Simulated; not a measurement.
# Cs2TeBr6, Hartree-Fock: a self-consistent calculation at fixed positions

Program: an electronic-structure code (development build), plane waves with its own PAW datasets. The cell is strained, with displaced atoms. It was generated, and needn't be a real material.

## Input

Lengths are in Å, energies in eV and positions fractional. Keys for the starting density, mixing and convergence are left out.

```yaml
crystal:
  lattice:
    - [0.135637, 5.253372, 5.500256]
    - [5.677996, -0.010736, 5.646629]
    - [5.705182, 5.426931, -0.037922]
  atoms:
    - { symbol: Cs, position: [0.25127, 0.246494, 0.206477] }
    - { symbol: Cs, position: [0.746714, 0.778984, 0.735505] }
    - { symbol: Te, position: [0.986179, 0.016765, 0.993601] }
    - { symbol: Br, position: [0.774984, 0.273568, 0.186864] }
    - { symbol: Br, position: [0.224, 0.772317, 0.24713] }
    - { symbol: Br, position: [0.173486, 0.790308, 0.763763] }
    - { symbol: Br, position: [0.757672, 0.228415, 0.769358] }
    - { symbol: Br, position: [0.244768, 0.210684, 0.758181] }
    - { symbol: Br, position: [0.782386, 0.750036, 0.229882] }
kpoints:
  mp_grid: { grid: [2, 2, 2], shift: [0, 0, 0] }
magnetization:
  spin_polarized: false
scf:
  occupations: { method: fermi_dirac }
hamiltonian:
  pseudopotentials: { kind: paw }
  xc: hf
basis:
  ecutwfc: 420
```

## Result

The hybrid ran on the mesh above. Its free energy and density were then corrected to a 3×3×3 mesh, by adding the change that a PBE run showed between the two meshes.

- Free energy: -34600.7580 eV per cell, -3844.5287 eV per atom (its zero depends on the PAW datasets)
- Valence electrons: 76
- k-points at the start of the run: 8
- Spin: not polarised

Electrons near each atom are the smooth valence density's integral over a sphere (radii in Å: Cs 1.40, Te 1.40, Br 1.40). The spheres may overlap, only waves up to 11 Å⁻¹ are summed, and the values aren't ionic charges.

| Atom | Electrons |
|---|---|
| Cs 1 | 6.66 |
| Cs 2 | 6.66 |
| Te 3 | 13.91 |
| Br 4 | 6.20 |
| Br 5 | 6.19 |
| Br 6 | 6.20 |
| Br 7 | 6.25 |
| Br 8 | 6.20 |
| Br 9 | 6.18 |

Long-wave Fourier components of the smooth valence density, as the integral over the cell of the density times exp(-iG·r), in electrons:

| h k l | d, Å | Re | Im |
|---|---|---|---|
| 0 0 1 | 6.465 | 19.4 | 1.05 |
| 0 1 0 | 6.417 | 18.5 | -1.24 |
| 1 1 1 | 6.398 | 13.1 | 0.13 |
| 1 0 0 | 6.193 | 19.3 | 1.62 |
| 0 1 1 | 5.621 | 12.1 | -0.46 |
| 1 1 0 | 5.589 | 11.5 | 0.45 |
| 1 0 1 | 5.341 | 11.2 | 2.13 |
| 1 2 1 | 4.004 | 11.7 | -1.60 |
| 1 1 2 | 3.932 | 11.3 | 2.33 |
| 0 1 -1 | 3.929 | 10.9 | -7.97 |
| 1 0 -1 | 3.924 | 12.8 | 0.84 |
| 1 -1 0 | 3.815 | 12.2 | -2.06 |
| 2 1 1 | 3.797 | 10.6 | 3.83 |
| 1 2 2 | 3.408 | 11.9 | 0.29 |

This state isn't known to be the ground state.
